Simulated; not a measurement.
# CdSnNa2S4, HSE06: a self-consistent calculation at fixed positions

Program: an electronic-structure code (development build), plane waves with its own PAW datasets. The cell matches entry 7011307 of the Crystallography Open Database, at 1.006 times its volume per atom.

## Input

Lengths are in Å, energies in eV and positions fractional. Keys for the starting density, mixing and convergence are left out.

```yaml
crystal:
  lattice:
    - [4.650402, 4.720042, 0.0]
    - [4.650402, -4.720042, 0.0]
    - [4.657516, 0.0, -4.685242]
  atoms:
    - { symbol: Cd, position: [0.0054, 0.9946, 0.5] }
    - { symbol: Sn, position: [0.25505, 0.74495, 0.0] }
    - { symbol: Na, position: [0.7966, 0.2034, 0.0] }
    - { symbol: Na, position: [0.5373, 0.4627, 0.5] }
    - { symbol: S, position: [0.6156, 0.8502, 0.9741] }
    - { symbol: S, position: [0.1498, 0.3844, 0.0259] }
    - { symbol: S, position: [0.3335, 0.0803, 0.5618] }
    - { symbol: S, position: [0.9197, 0.6665, 0.4382] }
kpoints:
  mp_grid: { grid: [2, 2, 2], shift: [0, 0, 0] }
magnetization:
  spin_polarized: false
scf:
  occupations: { method: fermi_dirac }
hamiltonian:
  pseudopotentials: { kind: paw }
  xc: hse06
basis:
  ecutwfc: 420
```

## Result

The hybrid ran on the mesh above. Its free energy and density were then corrected to a 4×4×4 mesh, by adding the change that a PBE run showed between the two meshes.

- Free energy: -20876.6739 eV per cell, -2609.5842 eV per atom (its zero depends on the PAW datasets)
- Valence electrons: 76
- k-points at the start of the run: 6
- Spin: not polarised

Electrons near each atom are the smooth valence density's integral over a sphere (radii in Å: Cd 1.40, Sn 1.40, Na 1.40, S 1.32). The spheres may overlap, only waves up to 11 Å⁻¹ are summed, and the values aren't ionic charges.

| Atom | Electrons |
|---|---|
| Cd 1 | 18.77 |
| Sn 2 | 12.40 |
| Na 3 | 8.20 |
| Na 4 | 8.33 |
| S 5 | 5.40 |
| S 6 | 5.40 |
| S 7 | 5.39 |
| S 8 | 5.39 |

Long-wave Fourier components of the smooth valence density, as its integral over the cell times exp(-iG·r), in electrons:

| h k l | d, Å | Re | Im |
|---|---|---|---|
| 0 1 1 | 5.412 | -8.79 | 7.53 |
| 1 0 1 | 5.412 | -8.79 | -7.53 |
| 0 1 0 | 5.407 | 12.5 | 5.04 |
| 1 0 0 | 5.407 | 12.5 | -5.04 |
| 1 -1 0 | 4.720 | 7.02 | 0.28 |
| 0 0 1 | 4.685 | -5.48 | 0.00 |
| 1 1 1 | 4.650 | -5.52 | 0.00 |
| 1 -1 1 | 3.325 | -34.2 | 20.5 |
| 1 -1 -1 | 3.325 | -34.2 | 20.5 |
| 0 2 1 | 3.313 | -35.5 | 3.53 |
| 2 0 1 | 3.313 | -35.5 | -3.53 |
| 1 1 2 | 3.303 | 25.3 | 0.00 |
| 1 1 0 | 3.298 | 25.3 | 0.00 |
| 1 -2 -1 | 2.841 | -11.8 | -0.91 |

This state isn't known to be the ground state.
